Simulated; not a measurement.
# BaSnAg2S4, a composed functional: a self-consistent calculation at fixed positions

Program: an electronic-structure code (development build), plane waves with its own PAW datasets. The cell matches entry 1509717 of the Crystallography Open Database, at 1.000 times its volume per atom.

## Input

Lengths are in Å, energies in eV and positions fractional. Keys for the starting density, mixing and convergence are left out.

```yaml
crystal:
  lattice:
    - [-3.563337, 4.058314, 3.426843]
    - [3.563337, -4.058314, 3.426843]
    - [3.563337, 4.058314, -3.426843]
  atoms:
    - { symbol: Ba, position: [0.0, 0.0, 0.0] }
    - { symbol: Sn, position: [0.5, 0.0, 0.5] }
    - { symbol: Ag, position: [0.2041, 0.5, 0.7041] }
    - { symbol: Ag, position: [0.7959, 0.5, 0.2959] }
    - { symbol: S, position: [0.5335, 0.3959, 0.5262] }
    - { symbol: S, position: [0.8697, 0.0073, 0.4738] }
    - { symbol: S, position: [0.4665, 0.9927, 0.8624] }
    - { symbol: S, position: [0.1303, 0.6041, 0.1376] }
kpoints:
  mp_grid: { grid: [4, 4, 4], shift: [0.0, 0.0, 0.0] }
magnetization:
  spin_polarized: false
scf:
  occupations: { method: tetrahedron }
  lower_state_search: "off"
hamiltonian:
  pseudopotentials: { kind: paw }
  xc:
    exchange: { pbe: { weight: 1.0, kappa: 0.574, mu: 0.2462 } }
    correlation: lyp
basis:
  ecutwfc: 420
```

## Result

- Free energy: -30825.6295 eV per cell, -3853.2037 eV per atom (its zero depends on the PAW datasets)
- Valence electrons: 86
- k-points at the start of the run: 18
- Spin: not polarised

Electrons near each atom are the smooth valence density's integral over a sphere (radii in Å: Ba 1.40, Sn 1.40, Ag 1.40, S 1.32). The spheres may overlap, only waves up to 11 Å⁻¹ are summed, and the values aren't ionic charges.

| Atom | Electrons |
|---|---|
| Ba 1 | 7.32 |
| Sn 2 | 12.47 |
| Ag 3 | 18.03 |
| Ag 4 | 18.03 |
| S 5 | 5.39 |
| S 6 | 5.39 |
| S 7 | 5.39 |
| S 8 | 5.39 |

Long-wave Fourier components of the smooth valence density, as its integral over the cell times exp(-iG·r), in electrons:

| h k l | d, Å | Re | Im |
|---|---|---|---|
| 0 0 1 | 5.355 | -17.2 | 0.00 |
| 1 -1 0 | 5.355 | -17.2 | 0.00 |
| 0 1 -1 | 5.237 | 1.99 | 0.00 |
| 1 0 0 | 5.237 | 1.99 | 0.00 |
| 0 1 0 | 4.940 | -13.1 | 0.00 |
| 1 0 -1 | 4.940 | -13.1 | 0.00 |
| 1 -1 1 | 4.058 | -17.9 | 0.00 |
| 1 -1 -1 | 3.563 | 31.4 | 0.00 |
| 1 1 -1 | 3.427 | 30.1 | 0.00 |
| 1 -2 1 | 3.136 | 33.3 | -8.85 |
| 2 -1 0 | 3.136 | 33.3 | 8.85 |
| 0 1 -2 | 3.136 | 33.3 | -8.85 |
| 1 0 1 | 3.136 | 33.3 | -8.85 |
| 0 1 1 | 2.946 | 3.60 | 5.64 |

This state isn't known to be the ground state.
